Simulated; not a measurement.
# ZnWO6Sr2, PBE: a self-consistent calculation at fixed positions

Program: an electronic-structure code (development build), plane waves with its own PAW datasets. The cell is strained, with displaced atoms. It was generated, and needn't be a real material.

## Input

Lengths are in Å, energies in eV and positions fractional. Keys for the starting density, mixing and convergence are left out.

```yaml
crystal:
  lattice:
    - [0.070274, 3.910248, 3.817011]
    - [4.012566, -0.023652, 3.910937]
    - [4.052013, 4.04362, -0.063099]
  atoms:
    - { symbol: Zn, position: [0.501976, 0.509442, 0.489957] }
    - { symbol: W, position: [0.018704, 0.987692, 0.005585] }
    - { symbol: O, position: [0.721059, 0.26815, 0.28055] }
    - { symbol: O, position: [0.27606, 0.733878, 0.273133] }
    - { symbol: O, position: [0.269067, 0.716787, 0.733039] }
    - { symbol: O, position: [0.715273, 0.271866, 0.721061] }
    - { symbol: O, position: [0.264292, 0.279198, 0.736729] }
    - { symbol: O, position: [0.722015, 0.724794, 0.268837] }
    - { symbol: Sr, position: [0.246638, 0.255793, 0.245614] }
    - { symbol: Sr, position: [0.742397, 0.760191, 0.756089] }
kpoints:
  mp_grid: { grid: [4, 4, 4], shift: [0.5, 0.0, 0.0] }
magnetization:
  spin_polarized: false
scf:
  occupations: { method: fermi_dirac }
  lower_state_search: "off"
hamiltonian:
  pseudopotentials: { kind: paw }
  xc: pbe
basis:
  ecutwfc: 420
```

## Result

- Free energy: -24198.0634 eV per cell, -2419.8063 eV per atom (its zero depends on the PAW datasets)
- Energy extrapolated to zero smearing: -24198.0336 eV per cell
- Valence electrons: 82
- k-points at the start of the run: 32
- Spin: not polarised

Electrons near each atom are the smooth valence density's integral over a sphere (radii in Å: Zn 1.40, W 1.40, O 0.95, Sr 1.40). The spheres may overlap, only waves up to 11 Å⁻¹ are summed, and the values aren't ionic charges.

| Atom | Electrons |
|---|---|
| Zn 1 | 14.60 |
| W 2 | 12.11 |
| O 3 | 5.67 |
| O 4 | 5.71 |
| O 5 | 5.67 |
| O 6 | 5.66 |
| O 7 | 5.67 |
| O 8 | 5.74 |
| Sr 9 | 8.04 |
| Sr 10 | 8.04 |

Long-wave Fourier components of the smooth valence density, as its integral over the cell times exp(-iG·r), in electrons:

| h k l | d, Å | Re | Im |
|---|---|---|---|
| 0 0 1 | 4.662 | -3.82 | -0.91 |
| 0 1 0 | 4.603 | -4.53 | 1.26 |
| 1 1 1 | 4.563 | -6.76 | -0.74 |
| 1 0 0 | 4.457 | -5.25 | -1.09 |
| 0 1 1 | 3.996 | 17.2 | 0.77 |
| 1 0 1 | 3.985 | 17.2 | -1.58 |
| 1 1 0 | 3.893 | 17.0 | -0.24 |
| 1 1 2 | 2.862 | 15.8 | -0.89 |
| 0 1 -1 | 2.842 | 15.3 | 0.41 |
| 1 2 1 | 2.801 | 15.5 | -1.76 |
| 1 -1 0 | 2.783 | 15.0 | 0.05 |
| 1 0 -1 | 2.776 | 15.0 | -1.86 |
| 2 1 1 | 2.731 | 15.1 | -1.61 |
| 1 0 2 | 2.442 | -0.23 | -1.64 |

This state isn't known to be the ground state.
